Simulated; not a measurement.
# Cs3MnS6, a composed functional: a self-consistent calculation at fixed positions

Program: an electronic-structure code (development build), plane waves with its own PAW datasets. The cell is a known structure type with other elements put in, at an estimated volume. It was generated, and needn't be a real material.

## Input

Lengths are in Å, energies in eV and positions fractional. Keys for the starting density, mixing and convergence are left out.

```yaml
crystal:
  lattice:
    - [0.0, 5.06285124, 5.06285124]
    - [5.06285124, 0.0, 5.06285124]
    - [5.06285124, 5.06285124, 0.0]
  atoms:
    - { symbol: Cs, position: [0.75, 0.75, 0.75] }
    - { symbol: Cs, position: [0.25, 0.25, 0.25] }
    - { symbol: Cs, position: [0.0, 0.0, 0.0] }
    - { symbol: Mn, position: [0.5, 0.5, 0.5] }
    - { symbol: S, position: [0.3067, 0.6933, 0.6933] }
    - { symbol: S, position: [0.6933, 0.3067, 0.6933] }
    - { symbol: S, position: [0.6933, 0.3067, 0.3067] }
    - { symbol: S, position: [0.3067, 0.6933, 0.3067] }
    - { symbol: S, position: [0.6933, 0.6933, 0.3067] }
    - { symbol: S, position: [0.3067, 0.3067, 0.6933] }
kpoints:
  mp_grid: { grid: [3, 3, 3], shift: [0.0, 0.0, 0.0] }
magnetization:
  spin_polarized: false
scf:
  occupations: { method: fermi_dirac }
  lower_state_search: "off"
hamiltonian:
  pseudopotentials: { kind: paw }
  xc: { exchange: { b88: 0.11, rpbe: 0.89 }, correlation: pbe }
basis:
  ecutwfc: 420
```

## Result

- Free energy: -26379.2240 eV per cell, -2637.9224 eV per atom (its zero depends on the PAW datasets)
- Energy extrapolated to zero smearing: -26378.9186 eV per cell
- Valence electrons: 78
- k-points at the start of the run: 4
- Spin: not polarised

Electrons near each atom are the smooth valence density's integral over a sphere (radii in Å: Cs 1.40, Mn 1.40, S 1.32). The spheres may overlap, only waves up to 11 Å⁻¹ are summed, and the values aren't ionic charges.

| Atom | Electrons |
|---|---|
| Cs 1 | 6.71 |
| Cs 2 | 6.71 |
| Cs 3 | 6.79 |
| Mn 4 | 17.72 |
| S 5 | 5.54 |
| S 6 | 5.54 |
| S 7 | 5.54 |
| S 8 | 5.54 |
| S 9 | 5.54 |
| S 10 | 5.54 |

Long-wave Fourier components of the smooth valence density, as its integral over the cell times exp(-iG·r), in electrons:

| h k l | d, Å | Re | Im |
|---|---|---|---|
| 0 0 1 | 5.846 | -17.0 | 0.00 |
| 0 1 0 | 5.846 | -17.0 | 0.00 |
| 1 0 0 | 5.846 | -17.0 | 0.00 |
| 1 1 1 | 5.846 | -17.0 | 0.00 |
| 0 1 1 | 5.063 | 18.4 | 0.00 |
| 1 0 1 | 5.063 | 18.4 | 0.00 |
| 1 1 0 | 5.063 | 18.4 | 0.00 |
| 0 1 -1 | 3.580 | 20.1 | 0.00 |
| 1 0 -1 | 3.580 | 20.1 | 0.00 |
| 1 1 2 | 3.580 | 20.1 | 0.00 |
| 1 2 1 | 3.580 | 20.1 | 0.00 |
| 1 -1 0 | 3.580 | 20.1 | 0.00 |
| 2 1 1 | 3.580 | 20.1 | 0.00 |
| 0 1 2 | 3.053 | -6.48 | 0.00 |

This state isn't known to be the ground state.
